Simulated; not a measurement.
# Na2Cr2As2, LDA: a self-consistent calculation at fixed positions

Program: an electronic-structure code (development build), plane waves with its own PAW datasets. The cell is a known structure type with other elements put in, at an estimated volume. It was generated, and needn't be a real material.

## Input

Lengths are in Å, energies in eV and positions fractional. Keys for the starting density, mixing and convergence are left out.

```yaml
crystal:
  lattice:
    - [3.931651, 0.0, 0.0]
    - [-1.965825, 3.404912, 0.0]
    - [0.0, 0.0, 9.209531]
  atoms:
    - { symbol: Na, position: [0.0, 0.0, 0.0] }
    - { symbol: Na, position: [0.0, 0.0, 0.5] }
    - { symbol: Cr, position: [0.3333, 0.6667, 0.75] }
    - { symbol: Cr, position: [0.6666, 0.3333, 0.25] }
    - { symbol: As, position: [0.3333, 0.6667, 0.25] }
    - { symbol: As, position: [0.6666, 0.3333, 0.75] }
kpoints:
  mp_grid: { grid: [5, 5, 2], shift: [0.0, 0.0, 0.5] }
magnetization:
  spin_polarized: false
scf:
  occupations: { method: fermi_dirac }
  lower_state_search: "off"
hamiltonian:
  pseudopotentials: { kind: paw }
  xc: lda
basis:
  ecutwfc: 420
```

## Result

- Free energy: -19123.6253 eV per cell, -3187.2709 eV per atom (its zero depends on the PAW datasets)
- Energy extrapolated to zero smearing: -19123.3968 eV per cell
- Valence electrons: 76
- k-points at the start of the run: 9
- Spin: not polarised

Electrons near each atom are the smooth valence density's integral over a sphere (radii in Å: Na 1.40, Cr 1.40, As 1.40). The spheres may overlap, only waves up to 11 Å⁻¹ are summed, and the values aren't ionic charges.

| Atom | Electrons |
|---|---|
| Na 1 | 8.31 |
| Na 2 | 8.31 |
| Cr 3 | 13.63 |
| Cr 4 | 13.63 |
| As 5 | 14.49 |
| As 6 | 14.49 |

Long-wave Fourier components of the smooth valence density, as its integral over the cell times exp(-iG·r), in electrons:

| h k l | d, Å | Re | Im |
|---|---|---|---|
| 0 0 2 | 4.605 | -32.9 | 0.00 |
| 0 1 0 | 3.405 | -7.07 | 0.00 |
| 1 0 0 | 3.405 | -7.08 | -0.01 |
| 1 -1 0 | 3.405 | -7.08 | -0.01 |
| 0 1 1 | 3.194 | 1.27 | 0.00 |
| 0 1 -1 | 3.194 | -1.27 | 0.00 |
| 1 0 1 | 3.194 | -1.27 | 0.00 |
| 1 0 -1 | 3.194 | 1.27 | 0.00 |
| 1 -1 1 | 3.194 | 1.27 | 0.00 |
| 1 -1 -1 | 3.194 | -1.27 | 0.00 |
| 0 1 2 | 2.738 | 31.1 | 0.00 |
| 0 1 -2 | 2.738 | 31.1 | 0.00 |
| 1 0 2 | 2.738 | 31.1 | 0.01 |
| 1 0 -2 | 2.738 | 31.1 | 0.01 |

This state isn't known to be the ground state.
